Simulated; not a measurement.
# BRh6As4, a composed functional: a self-consistent calculation at fixed positions

Program: an electronic-structure code (development build), plane waves with its own PAW datasets. The cell is a known structure type with other elements put in, then strained and with its atoms displaced. It was generated, and needn't be a real material.

## Input

Lengths are in Å, energies in eV and positions fractional. Keys for the starting density, mixing and convergence are left out.

```yaml
crystal:
  lattice:
    - [3.41286, 5.873813, -0.165376]
    - [-3.624709, 5.996124, -0.088098]
    - [-0.038389, -0.072699, 3.533841]
  atoms:
    - { symbol: B, position: [0.013299, 0.024229, 0.962087] }
    - { symbol: Rh, position: [0.533517, 0.943319, 0.029322] }
    - { symbol: Rh, position: [0.946241, 0.556402, 0.012011] }
    - { symbol: Rh, position: [0.512331, 0.557428, 0.007354] }
    - { symbol: Rh, position: [0.185245, 0.575934, 0.544673] }
    - { symbol: Rh, position: [0.620036, 0.209281, 0.495853] }
    - { symbol: Rh, position: [0.187221, 0.214099, 0.530773] }
    - { symbol: As, position: [0.330832, 0.325003, 0.015656] }
    - { symbol: As, position: [0.845633, 0.339358, 0.489977] }
    - { symbol: As, position: [0.360106, 0.789072, 0.512973] }
    - { symbol: As, position: [0.816039, 0.847864, 0.512678] }
kpoints:
  mp_grid: { grid: [3, 3, 5], shift: [0.0, 0.5, 0.0] }
magnetization:
  spin_polarized: false
scf:
  occupations: { method: fermi_dirac, width: 0.0105 }
  lower_state_search: "off"
hamiltonian:
  pseudopotentials: { kind: paw }
  xc: { exchange: r2scan, correlation: pbesol }
basis:
  ecutwfc: 500
```

## Result

- Free energy: -58173.2694 eV per cell, -5288.4790 eV per atom (its zero depends on the PAW datasets)
- Energy extrapolated to zero smearing: -58173.2681 eV per cell
- Valence electrons: 165
- k-points at the start of the run: 23
- Spin: not polarised

Electrons near each atom are the smooth valence density's integral over a sphere (radii in Å: B 1.15, Rh 1.40, As 1.40). The spheres may overlap, only waves up to 11 Å⁻¹ are summed, and the values aren't ionic charges.

| Atom | Electrons |
|---|---|
| B 1 | 2.18 |
| Rh 2 | 16.69 |
| Rh 3 | 16.84 |
| Rh 4 | 16.79 |
| Rh 5 | 17.18 |
| Rh 6 | 17.02 |
| Rh 7 | 17.17 |
| As 8 | 15.53 |
| As 9 | 15.22 |
| As 10 | 14.74 |
| As 11 | 14.83 |

Long-wave Fourier components of the smooth valence density, as its integral over the cell times exp(-iG·r), in electrons:

| h k l | d, Å | Re | Im |
|---|---|---|---|
| 0 1 0 | 6.146 | -20.2 | -6.19 |
| 1 0 0 | 5.956 | -14.4 | -6.96 |
| 1 1 0 | 5.928 | -19.0 | 10.1 |
| 0 0 1 | 3.531 | -19.9 | 2.03 |
| 1 -1 0 | 3.516 | -13.1 | 12.6 |
| 1 2 0 | 3.499 | -10.5 | 0.69 |
| 2 1 0 | 3.394 | -18.5 | 5.42 |
| 1 0 -1 | 3.093 | -23.9 | -4.21 |
| 1 1 -1 | 3.092 | -16.5 | -4.35 |
| 0 2 0 | 3.073 | -9.85 | 5.10 |
| 0 1 -1 | 3.064 | -11.2 | 10.1 |
| 0 1 1 | 3.059 | -13.7 | 7.69 |
| 1 0 1 | 2.984 | -13.1 | 3.90 |
| 1 1 1 | 2.978 | -19.5 | -1.43 |

This state isn't known to be the ground state.
